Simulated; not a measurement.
# Co2ScSn, HSE06: a self-consistent calculation at fixed positions

Program: an electronic-structure code (development build), plane waves with its own PAW datasets. The cell is strained, with displaced atoms. It was generated, and needn't be a real material.

## Input

Lengths are in Å, energies in eV and positions fractional. Keys for the starting density, mixing and convergence are left out.

```yaml
crystal:
  lattice:
    - [0.009112, 2.969987, 2.996535]
    - [3.062731, -0.053538, 3.059185]
    - [3.0194, 2.989307, -0.010207]
  atoms:
    - { symbol: Co, position: [0.239792, 0.243686, 0.238822], spin: 3.0 }
    - { symbol: Co, position: [0.717029, 0.738852, 0.771644], spin: -3.0 }
    - { symbol: Sc, position: [0.499074, 0.481217, 0.50337] }
    - { symbol: Sn, position: [0.012238, 0.970588, 0.017859] }
kpoints:
  mp_grid: { grid: [5, 5, 5], shift: [0, 0, 0] }
magnetization:
  spin_polarized: true
scf:
  occupations: { method: fermi_dirac, width: 0.0151 }
hamiltonian:
  pseudopotentials: { kind: paw }
  xc: hse06
basis:
  ecutwfc: 420
```

## Result

- Free energy: -18413.7968 eV per cell, -4603.4492 eV per atom (its zero depends on the PAW datasets)
- Energy extrapolated to zero smearing: -18413.7964 eV per cell
- Valence electrons: 59
- k-points at the start of the run: 63
- Spin: collinear
- Total spin moment of the cell: about 1.5 μB

Electrons near each atom are the smooth valence density's integral over a sphere (radii in Å: Co 1.39, Sc 1.40, Sn 1.40). The spheres may overlap, only waves up to 11 Å⁻¹ are summed, and the values aren't ionic charges. The spin moments are the program's own, from other spheres that don't overlap.

| Atom | Electrons | Spin moment, μB |
|---|---|---|
| Co 1 | 16.96 | 1.23 |
| Co 2 | 16.98 | 1.25 |
| Sc 3 | 10.00 | -0.31 |
| Sn 4 | 12.74 | -0.03 |

Long-wave Fourier components of the smooth valence density, as the integral over the cell of the density times exp(-iG·r), in electrons:

| h k l | d, Å | Re | Im |
|---|---|---|---|
| 0 1 0 | 3.555 | 1.56 | 0.84 |
| 0 0 1 | 3.488 | 4.84 | -0.98 |
| 1 1 1 | 3.471 | 1.65 | -0.84 |
| 1 0 0 | 3.458 | 0.08 | -1.01 |
| 0 1 1 | 3.036 | -10.8 | 0.67 |
| 1 1 0 | 3.032 | -10.4 | -3.15 |
| 1 0 1 | 3.006 | -10.8 | -4.27 |
| 1 2 1 | 2.164 | 30.0 | 6.33 |
| 0 1 -1 | 2.161 | 30.1 | 4.08 |
| 1 -1 0 | 2.148 | 30.2 | -0.32 |
| 1 0 -1 | 2.127 | 29.6 | 3.66 |
| 1 1 2 | 2.124 | 29.8 | 2.19 |
| 2 1 1 | 2.109 | 29.0 | 5.82 |
| 1 2 0 | 1.850 | 2.74 | 0.93 |

This state isn't known to be the ground state.
